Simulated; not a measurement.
# Au2Zn4Cu2, PBE: a self-consistent calculation at fixed positions

Program: an electronic-structure code (development build), plane waves with its own PAW datasets. The cell is strained, with displaced atoms. It was generated, and needn't be a real material.

## Input

Lengths are in Å, energies in eV and positions fractional. Keys for the starting density, mixing and convergence are left out.

```yaml
crystal:
  lattice:
    - [-2.913217, 6.114976, 3.14208]
    - [2.821631, 0.077592, 2.89531]
    - [3.008694, 3.159962, -0.10947]
  atoms:
    - { symbol: Au, position: [0.99624, 0.989723, 0.994922] }
    - { symbol: Au, position: [0.499331, 0.501757, 0.005649] }
    - { symbol: Zn, position: [0.131532, 0.354492, 0.264463] }
    - { symbol: Zn, position: [0.633397, 0.855193, 0.252172] }
    - { symbol: Zn, position: [0.369769, 0.137763, 0.738838] }
    - { symbol: Zn, position: [0.87362, 0.625857, 0.743268] }
    - { symbol: Cu, position: [0.248796, 0.7563, 0.491731] }
    - { symbol: Cu, position: [0.751847, 0.249103, 0.490097] }
kpoints:
  mp_grid: { grid: [3, 5, 5], shift: [0.5, 0.0, 0.0] }
magnetization:
  spin_polarized: false
scf:
  occupations: { method: methfessel_paxton, width: 0.1447 }
  lower_state_search: "off"
hamiltonian:
  pseudopotentials: { kind: paw }
  xc: pbe
basis:
  ecutwfc: 420
```

## Result

- Free energy: -52825.7685 eV per cell, -6603.2211 eV per atom (its zero depends on the PAW datasets)
- Energy extrapolated to zero smearing: -52825.7681 eV per cell
- Valence electrons: 124
- k-points at the start of the run: 38
- Spin: not polarised

Electrons near each atom are the smooth valence density's integral over a sphere (radii in Å: Au 1.40, Zn 1.40, Cu 1.40). The spheres may overlap, only waves up to 11 Å⁻¹ are summed, and the values aren't ionic charges.

| Atom | Electrons |
|---|---|
| Au 1 | 18.11 |
| Au 2 | 18.09 |
| Zn 3 | 11.55 |
| Zn 4 | 11.57 |
| Zn 5 | 11.54 |
| Zn 6 | 11.58 |
| Cu 7 | 18.66 |
| Cu 8 | 18.65 |

Long-wave Fourier components of the smooth valence density, as its integral over the cell times exp(-iG·r), in electrons:

| h k l | d, Å | Re | Im |
|---|---|---|---|
| 1 0 0 | 7.035 | 0.63 | 0.24 |
| 1 0 1 | 3.767 | -0.23 | 2.05 |
| 0 0 1 | 3.618 | -6.40 | -1.84 |
| 0 1 1 | 3.528 | -0.17 | 2.07 |
| 0 1 0 | 3.526 | 0.20 | 0.51 |
| 2 0 0 | 3.517 | -7.08 | 0.93 |
| 1 1 1 | 3.440 | -4.72 | -0.17 |
| 1 -1 0 | 3.324 | -0.77 | -1.00 |
| 2 0 1 | 3.087 | 19.5 | 3.03 |
| 1 1 0 | 3.005 | 18.9 | -0.58 |
| 1 -1 -1 | 2.929 | 18.5 | 0.44 |
| 1 0 -1 | 2.854 | -0.91 | 0.02 |
| 2 1 1 | 2.783 | 0.41 | 1.70 |
| 2 -1 0 | 2.663 | -1.86 | -1.01 |

This state isn't known to be the ground state.
